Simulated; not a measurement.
# La2MnO4, LDA: a self-consistent calculation at fixed positions

Program: an electronic-structure code (development build), plane waves with its own PAW datasets. The cell is a known structure type with other elements put in, at an estimated volume. It was generated, and needn't be a real material.

## Input

Lengths are in Å, energies in eV and positions fractional. Keys for the starting density, mixing and convergence are left out.

```yaml
crystal:
  lattice:
    - [0.0, 4.040367, 0.0]
    - [4.040367, 0.0, 0.0]
    - [2.020184, 2.020184, -6.28723]
  atoms:
    - { symbol: La, position: [0.351, 0.351, 0.298] }
    - { symbol: La, position: [0.649, 0.649, 0.702] }
    - { symbol: Mn, position: [0.0, 0.0, 0.0] }
    - { symbol: O, position: [0.5, 0.0, 0.0] }
    - { symbol: O, position: [0.0, 0.5, 0.0] }
    - { symbol: O, position: [0.75, 0.25, 0.5] }
    - { symbol: O, position: [0.25, 0.75, 0.5] }
kpoints:
  mp_grid: { grid: [5, 5, 3], shift: [0.0, 0.0, 0.0] }
magnetization:
  spin_polarized: true
  magnetic_field: -2.27
scf:
  occupations: { method: gaussian, width: 0.0444 }
hamiltonian:
  pseudopotentials: { kind: paw }
  xc: lda
basis:
  ecutwfc: 420
```

## Result

- Free energy: -18224.1486 eV per cell, -2603.4498 eV per atom (its zero depends on the PAW datasets)
- Energy extrapolated to zero smearing: -18224.1459 eV per cell
- Valence electrons: 61
- k-points at the start of the run: 24
- Spin: collinear
- Total spin moment of the cell: about -4.0 μB

Electrons near each atom are the smooth valence density's integral over a sphere (radii in Å: La 1.40, Mn 1.40, O 0.95). The spheres may overlap, only waves up to 11 Å⁻¹ are summed, and the values aren't ionic charges. The spin moments are the program's own, from other spheres that don't overlap.

| Atom | Electrons | Spin moment, μB |
|---|---|---|
| La 1 | 8.30 | 0.00 |
| La 2 | 8.30 | 0.00 |
| Mn 3 | 14.61 | -3.22 |
| O 4 | 5.63 | -0.08 |
| O 5 | 5.63 | -0.08 |
| O 6 | 5.67 | -0.01 |
| O 7 | 5.67 | -0.01 |

Long-wave Fourier components of the smooth valence density, as the integral over the cell of the density times exp(-iG·r), in electrons:

| h k l | d, Å | Re | Im |
|---|---|---|---|
| 0 0 1 | 6.287 | 8.37 | 0.00 |
| 0 1 0 | 3.847 | 4.84 | 0.00 |
| 0 1 1 | 3.847 | 4.84 | 0.00 |
| 1 0 0 | 3.847 | 4.84 | 0.00 |
| 1 0 1 | 3.847 | 4.84 | 0.00 |
| 0 0 2 | 3.144 | 22.0 | 0.00 |
| 0 1 2 | 2.909 | 17.4 | 0.00 |
| 0 1 -1 | 2.909 | 17.4 | 0.00 |
| 1 0 2 | 2.909 | 17.4 | 0.00 |
| 1 0 -1 | 2.909 | 17.4 | 0.00 |
| 1 1 1 | 2.857 | -0.04 | 0.00 |
| 1 -1 0 | 2.857 | -0.04 | 0.00 |
| 1 1 2 | 2.601 | 7.69 | 0.00 |
| 1 1 0 | 2.601 | 7.69 | 0.00 |

This state isn't known to be the ground state.
